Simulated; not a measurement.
# Ce3Ga, a composed functional: a self-consistent calculation at fixed positions

Program: an electronic-structure code (development build), plane waves with its own PAW datasets. The cell is a slab in vacuum. It was generated, and needn't be a real material.

## Input

Lengths are in Å, energies in eV and positions fractional. Keys for the starting density, mixing and convergence are left out.

```yaml
crystal:
  lattice:
    - [5.453754, 0.0, 0.0]
    - [-0.001137, 5.469437, 0.0]
    - [0.0, 0.0, 15.200194]
  atoms:
    - { symbol: Ce, position: [0.997429, 0.510956, 0.09689] }
    - { symbol: Ce, position: [0.565584, 0.061973, 0.098932] }
    - { symbol: Ce, position: [0.551232, 0.484008, 0.281698] }
    - { symbol: Ga, position: [0.024674, 0.023085, 0.263169] }
kpoints:
  mp_grid: { grid: [4, 4, 1], shift: [0.0, 0.0, 0.0] }
magnetization:
  spin_polarized: false
scf:
  occupations: { method: fermi_dirac }
  lower_state_search: "off"
hamiltonian:
  pseudopotentials: { kind: paw }
  xc:
    exchange: { pbe: { weight: 1.0, kappa: 0.572, mu: 0.2763 } }
    correlation: lda
basis:
  ecutwfc: 420
```

## Result

- Free energy: -23896.7433 eV per cell, -5974.1858 eV per atom (its zero depends on the PAW datasets)
- Energy extrapolated to zero smearing: -23896.1676 eV per cell
- Valence electrons: 49
- k-points at the start of the run: 10
- Spin: not polarised

Electrons near each atom are the smooth valence density's integral over a sphere (radii in Å: Ce 1.40, Ga 1.40). The spheres may overlap, only waves up to 11 Å⁻¹ are summed, and the values aren't ionic charges.

| Atom | Electrons |
|---|---|
| Ce 1 | 9.32 |
| Ce 2 | 9.32 |
| Ce 3 | 9.26 |
| Ga 4 | 11.71 |

Long-wave Fourier components of the smooth valence density, as its integral over the cell times exp(-iG·r), in electrons:

| h k l | d, Å | Re | Im |
|---|---|---|---|
| 0 0 1 | 15.200 | 15.4 | -37.3 |
| 0 0 2 | 7.600 | -14.7 | -13.3 |
| 0 1 0 | 5.469 | 2.25 | -5.27 |
| 1 0 0 | 5.454 | 3.99 | 4.59 |
| 0 1 1 | 5.146 | -4.04 | -4.69 |
| 0 1 -1 | 5.146 | 4.01 | 1.03 |
| 1 0 1 | 5.133 | 3.98 | -1.29 |
| 1 0 -1 | 5.133 | -1.79 | 6.36 |
| 0 0 3 | 5.067 | 2.53 | 1.89 |
| 0 1 2 | 4.439 | -5.85 | 1.13 |
| 0 1 -2 | 4.439 | -2.40 | 1.98 |
| 1 0 2 | 4.431 | -1.27 | -0.86 |
| 1 0 -2 | 4.431 | -6.15 | 1.75 |
| 1 -1 0 | 3.862 | 3.43 | -3.17 |

This state isn't known to be the ground state.
